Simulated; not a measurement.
# Ba2N2Zn, PBE: a self-consistent calculation at fixed positions

Program: an electronic-structure code (development build), plane waves with its own PAW datasets. The cell is a crystal's, with a point defect. It was generated, and needn't be a real material.

## Input

Lengths are in Å, energies in eV and positions fractional. Keys for the starting density, mixing and convergence are left out.

```yaml
crystal:
  lattice:
    - [-0.008747, 4.028128, 0.003206]
    - [4.056539, -0.008747, -0.00462]
    - [2.031159, 2.00465, -6.410526]
  atoms:
    - { symbol: Ba, position: [0.377043, 0.368319, 0.309023] }
    - { symbol: Ba, position: [0.682167, 0.669761, 0.691123] }
    - { symbol: "N", position: [0.020198, 0.973401, 0.985991] }
    - { symbol: "N", position: [0.182852, 0.098063, 0.712711] }
    - { symbol: Zn, position: [0.869981, 0.898442, 0.267025] }
kpoints:
  mp_grid: { grid: [5, 5, 3], shift: [0.0, 0.0, 0.0] }
magnetization:
  spin_polarized: false
scf:
  occupations: { method: fermi_dirac }
  lower_state_search: "off"
hamiltonian:
  pseudopotentials: { kind: paw }
  xc: pbe
basis:
  ecutwfc: 420
```

## Result

- Free energy: -15983.2912 eV per cell, -3196.6582 eV per atom (its zero depends on the PAW datasets)
- Energy extrapolated to zero smearing: -15983.2642 eV per cell
- Valence electrons: 42
- k-points at the start of the run: 38
- Spin: not polarised

Electrons near each atom are the smooth valence density's integral over a sphere (radii in Å: Ba 1.40, N 1.02, Zn 1.40). The spheres may overlap, only waves up to 11 Å⁻¹ are summed, and the values aren't ionic charges.

| Atom | Electrons |
|---|---|
| Ba 1 | 7.53 |
| Ba 2 | 7.48 |
| N 3 | 4.61 |
| N 4 | 4.62 |
| Zn 5 | 11.96 |

Long-wave Fourier components of the smooth valence density, as its integral over the cell times exp(-iG·r), in electrons:

| h k l | d, Å | Re | Im |
|---|---|---|---|
| 0 0 1 | 6.410 | -3.19 | -5.88 |
| 0 1 1 | 3.870 | 4.75 | -2.88 |
| 0 1 0 | 3.865 | 9.10 | 4.77 |
| 1 0 0 | 3.845 | 6.48 | 3.88 |
| 1 0 1 | 3.841 | 7.94 | -3.95 |
| 0 0 2 | 3.205 | -13.9 | 0.73 |
| 0 1 2 | 2.945 | -1.40 | -2.65 |
| 0 1 -1 | 2.939 | 1.30 | 3.50 |
| 1 0 -1 | 2.933 | -0.50 | 2.59 |
| 1 0 2 | 2.929 | 0.01 | -3.70 |
| 1 -1 0 | 2.865 | 20.2 | -1.50 |
| 1 1 1 | 2.852 | 20.3 | -3.14 |
| 1 -1 -1 | 2.618 | -3.64 | 4.42 |
| 1 -1 1 | 2.613 | 2.31 | -5.40 |

This state isn't known to be the ground state.
